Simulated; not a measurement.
# As, r2SCAN: a self-consistent calculation at fixed positions

Program: an electronic-structure code (development build), plane waves with its own PAW datasets. The system is an isolated atom, molecule or cluster in a periodic box.

## Input

Lengths are in Å, energies in eV and positions fractional. Keys for the starting density, mixing and convergence are left out.

```yaml
crystal:
  lattice:
    - [9.467623, 0.0, 0.0]
    - [0.0, 9.240467, 0.0]
    - [0.0, 0.0, 11.117756]
  atoms:
    - { symbol: As, position: [0.089442, 0.701898, 0.202889] }
kpoints:
  mp_grid: { grid: [1, 1, 1], shift: [0.0, 0.0, 0.0] }
magnetization:
  spin_polarized: false
scf:
  occupations: { method: fermi_dirac }
  lower_state_search: "off"
hamiltonian:
  pseudopotentials: { kind: paw }
  xc: r2scan
basis:
  ecutwfc: 500
```

## Result

- Free energy: -4859.8388 eV per cell, -4859.8388 eV per atom (its zero depends on the PAW datasets)
- Energy extrapolated to zero smearing: -4859.6309 eV per cell
- Valence electrons: 15
- k-points at the start of the run: 1
- Spin: not polarised

Electrons near each atom are the smooth valence density's integral over a sphere (radii in Å: As 1.40). The spheres may overlap, only waves up to 11 Å⁻¹ are summed, and the values aren't ionic charges.

| Atom | Electrons |
|---|---|
| As 1 | 13.44 |

Long-wave Fourier components of the smooth valence density, as its integral over the cell times exp(-iG·r), in electrons:

| h k l | d, Å | Re | Im |
|---|---|---|---|
| 0 0 1 | 11.118 | 4.21 | -13.8 |
| 1 0 0 | 9.468 | 12.0 | -7.58 |
| 0 1 0 | 9.241 | -4.23 | 13.6 |
| 1 0 1 | 7.208 | -3.61 | -13.3 |
| 1 0 -1 | 7.208 | 10.4 | 8.98 |
| 0 1 1 | 7.106 | 11.3 | 7.72 |
| 0 1 -1 | 7.106 | -13.7 | -0.09 |
| 1 1 0 | 6.613 | 3.47 | 13.1 |
| 1 -1 0 | 6.613 | -10.3 | -8.78 |
| 1 1 1 | 5.684 | 13.1 | 0.47 |
| 1 1 -1 | 5.684 | -11.1 | 6.90 |
| 1 -1 1 | 5.684 | -11.0 | 7.03 |
| 1 -1 -1 | 5.684 | 5.22 | -12.0 |
| 0 0 2 | 5.559 | -10.8 | -7.25 |

This state isn't known to be the ground state.
